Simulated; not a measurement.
# O8Lu2V2, a composed functional: a self-consistent calculation at fixed positions

Program: an electronic-structure code (development build), plane waves with its own PAW datasets. The cell is strained, with displaced atoms. It was generated, and needn't be a real material.

## Input

Lengths are in Å, energies in eV and positions fractional. Keys for the starting density, mixing and convergence are left out.

```yaml
crystal:
  lattice:
    - [-3.5920675, 3.70778915, 3.06403515]
    - [3.65313644, -3.67184797, 3.09249163]
    - [3.33404067, 3.41382114, -3.02333278]
  atoms:
    - { symbol: O, position: [0.53518535, 0.34512147, 0.18816741] }
    - { symbol: O, position: [0.09832745, 0.41712368, 0.3131334] }
    - { symbol: O, position: [0.15563498, 0.3480199, 0.80555278] }
    - { symbol: O, position: [0.09797748, 0.7868954, 0.6843041] }
    - { symbol: O, position: [0.21478032, 0.90071029, 0.30092441] }
    - { symbol: O, position: [0.64728599, 0.45502639, 0.79795786] }
    - { symbol: O, position: [0.59184829, 0.90888022, 0.69731591] }
    - { symbol: O, position: [0.64837848, 0.83760895, 0.1862473] }
    - { symbol: Lu, position: [0.99970135, 0.99893129, 0.99466541] }
    - { symbol: Lu, position: [0.74495582, 0.24626901, 0.48995936] }
    - { symbol: V, position: [0.50254071, 0.50396763, 0.99897626] }
    - { symbol: V, position: [0.24100982, 0.73930333, 0.49696311] }
kpoints:
  mp_grid: { grid: [4, 4, 4], shift: [0.0, 0.5, 0.5] }
magnetization:
  spin_polarized: false
scf:
  occupations: { method: fermi_dirac }
  lower_state_search: "off"
hamiltonian:
  pseudopotentials: { kind: paw }
  xc: { exchange: r2scan, correlation: pbe }
basis:
  ecutwfc: 500
```

## Result

- Free energy: -39881.6114 eV per cell, -3323.4676 eV per atom (its zero depends on the PAW datasets)
- Energy extrapolated to zero smearing: -39881.6114 eV per cell
- Valence electrons: 124
- k-points at the start of the run: 32
- Spin: not polarised

Electrons near each atom are the smooth valence density's integral over a sphere (radii in Å: O 0.95, Lu 1.40, V 1.40). The spheres may overlap, only waves up to 11 Å⁻¹ are summed, and the values aren't ionic charges.

| Atom | Electrons |
|---|---|
| O 1 | 5.84 |
| O 2 | 5.97 |
| O 3 | 5.82 |
| O 4 | 5.95 |
| O 5 | 5.81 |
| O 6 | 5.86 |
| O 7 | 5.82 |
| O 8 | 5.90 |
| Lu 9 | 22.77 |
| Lu 10 | 22.82 |
| V 11 | 15.89 |
| V 12 | 16.32 |

Long-wave Fourier components of the smooth valence density, as its integral over the cell times exp(-iG·r), in electrons:

| h k l | d, Å | Re | Im |
|---|---|---|---|
| 1 -1 0 | 5.170 | -0.83 | -0.25 |
| 0 0 1 | 4.804 | -0.09 | -0.51 |
| 1 0 0 | 4.682 | 7.00 | 7.35 |
| 0 1 0 | 4.662 | 7.16 | -7.11 |
| 0 1 -1 | 4.624 | 8.78 | 7.34 |
| 1 0 -1 | 4.568 | 6.44 | -7.84 |
| 1 -1 1 | 3.553 | 60.3 | 2.50 |
| 1 -1 -1 | 3.486 | 60.4 | -1.73 |
| 1 1 -1 | 3.078 | 0.05 | -1.74 |
| 2 -1 0 | 2.886 | 2.88 | -2.45 |
| 1 -2 1 | 2.881 | 1.44 | 2.14 |
| 1 -2 0 | 2.872 | 3.56 | -3.28 |
| 2 -1 -1 | 2.841 | 2.89 | 1.28 |
| 1 0 1 | 2.774 | 3.13 | -2.28 |

This state isn't known to be the ground state.
